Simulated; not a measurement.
# Rh2Sb, PBE: a self-consistent calculation at fixed positions

Program: an electronic-structure code (development build), plane waves with its own PAW datasets. The cell is a known structure type with other elements put in, then strained and with its atoms displaced. It was generated, and needn't be a real material.

## Input

Lengths are in Å, energies in eV and positions fractional. Keys for the starting density, mixing and convergence are left out.

```yaml
crystal:
  lattice:
    - [0.036436, 3.996732, -0.074706]
    - [3.856149, 0.036436, 0.036842]
    - [1.90247, 2.105446, -4.79501]
  atoms:
    - { symbol: Rh, position: [0.745376, 0.22171, 0.521645] }
    - { symbol: Rh, position: [0.277858, 0.72922, 0.504057] }
    - { symbol: Sb, position: [0.008972, 0.961694, 0.020791] }
kpoints:
  mp_grid: { grid: [5, 5, 4], shift: [0.0, 0.5, 0.5] }
magnetization:
  spin_polarized: false
scf:
  occupations: { method: methfessel_paxton, width: 0.0139 }
  lower_state_search: "off"
hamiltonian:
  pseudopotentials: { kind: paw }
  xc: pbe
basis:
  ecutwfc: 420
```

## Result

- Free energy: -19288.5345 eV per cell, -6429.5115 eV per atom (its zero depends on the PAW datasets)
- Energy extrapolated to zero smearing: -19288.5345 eV per cell
- Valence electrons: 49
- k-points at the start of the run: 50
- Spin: not polarised

Electrons near each atom are the smooth valence density's integral over a sphere (radii in Å: Rh 1.40, Sb 1.40). The spheres may overlap, only waves up to 11 Å⁻¹ are summed, and the values aren't ionic charges.

| Atom | Electrons |
|---|---|
| Rh 1 | 15.94 |
| Rh 2 | 15.94 |
| Sb 3 | 12.83 |

Long-wave Fourier components of the smooth valence density, as its integral over the cell times exp(-iG·r), in electrons:

| h k l | d, Å | Re | Im |
|---|---|---|---|
| 0 0 1 | 4.773 | -16.2 | 0.71 |
| 1 0 1 | 3.735 | 11.3 | -2.09 |
| 1 0 0 | 3.636 | 7.56 | -0.39 |
| 0 1 0 | 3.599 | 10.3 | 2.48 |
| 0 1 1 | 3.551 | 10.6 | 1.15 |
| 1 1 1 | 2.801 | -11.7 | 0.44 |
| 1 -1 0 | 2.748 | -11.3 | 2.03 |
| 1 0 2 | 2.536 | 7.27 | -2.38 |
| 0 1 -1 | 2.478 | 5.51 | 2.35 |
| 1 0 -1 | 2.444 | 9.95 | 0.56 |
| 0 1 2 | 2.431 | 5.71 | -0.14 |
| 1 1 2 | 2.429 | 24.5 | -1.94 |
| 1 -1 1 | 2.423 | 23.1 | -8.24 |
| 1 1 0 | 2.403 | 24.0 | 2.68 |

This state isn't known to be the ground state.
